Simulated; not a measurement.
# BaMg2Si2, a composed functional: a self-consistent calculation at fixed positions

Program: an electronic-structure code (development build), plane waves with its own PAW datasets. The cell is strained, with displaced atoms. It was generated, and needn't be a real material.

## Input

Lengths are in Å, energies in eV and positions fractional. Keys for the starting density, mixing and convergence are left out.

```yaml
crystal:
  lattice:
    - [-0.001434, 4.701824, 0.033206]
    - [4.672152, -0.001434, 0.007781]
    - [2.326081, 2.310597, -5.579694]
  atoms:
    - { symbol: Ba, position: [0.990781, 0.959735, 0.044503] }
    - { symbol: Mg, position: [0.745628, 0.240236, 0.485026] }
    - { symbol: Mg, position: [0.226622, 0.729729, 0.47457] }
    - { symbol: Si, position: [0.387885, 0.396209, 0.218863] }
    - { symbol: Si, position: [0.530343, 0.605488, 0.779906] }
kpoints:
  mp_grid: { grid: [3, 3, 2], shift: [0, 0, 0] }
magnetization:
  spin_polarized: false
scf:
  occupations: { method: fermi_dirac, width: 0.0265 }
hamiltonian:
  pseudopotentials: { kind: paw }
  xc:
    exchange: hjs_pbesol
    correlation: pbesol
    exx: { coeff: 0.296, omega: 0.16 }
basis:
  ecutwfc: 420
```

## Result

The hybrid ran on the mesh above. Its free energy and density were then corrected to a 4×4×3 mesh, by adding the change that a PBEsol run showed between the two meshes.

- Free energy: -10984.7059 eV per cell, -2196.9412 eV per atom (its zero depends on the PAW datasets)
- Valence electrons: 38
- k-points at the start of the run: 10
- Spin: not polarised

Electrons near each atom are the smooth valence density's integral over a sphere (radii in Å: Ba 1.40, Mg 1.40, Si 1.40). The spheres may overlap, only waves up to 11 Å⁻¹ are summed, and the values aren't ionic charges.

| Atom | Electrons |
|---|---|
| Ba 1 | 7.39 |
| Mg 2 | 8.93 |
| Mg 3 | 8.97 |
| Si 4 | 3.29 |
| Si 5 | 3.18 |

Long-wave Fourier components of the smooth valence density, as the integral over the cell of the density times exp(-iG·r), in electrons:

| h k l | d, Å | Re | Im |
|---|---|---|---|
| 0 0 1 | 5.600 | -9.58 | -4.10 |
| 1 0 0 | 4.357 | 2.64 | -0.66 |
| 0 1 0 | 4.317 | 1.32 | 1.39 |
| 1 0 1 | 4.313 | 1.43 | -2.29 |
| 0 1 1 | 4.307 | 3.28 | 0.10 |
| 1 -1 0 | 3.315 | -8.28 | 0.04 |
| 1 1 1 | 3.313 | -7.45 | -3.69 |
| 1 0 -1 | 2.944 | 3.35 | 1.26 |
| 0 1 -1 | 2.921 | 3.83 | 1.59 |
| 0 1 2 | 2.912 | 2.96 | -1.44 |
| 1 0 2 | 2.904 | 5.93 | -0.49 |
| 1 1 0 | 2.867 | 17.3 | 3.72 |
| 1 -1 -1 | 2.862 | 17.5 | -1.34 |
| 1 -1 1 | 2.843 | 16.4 | 0.21 |

This state isn't known to be the ground state.
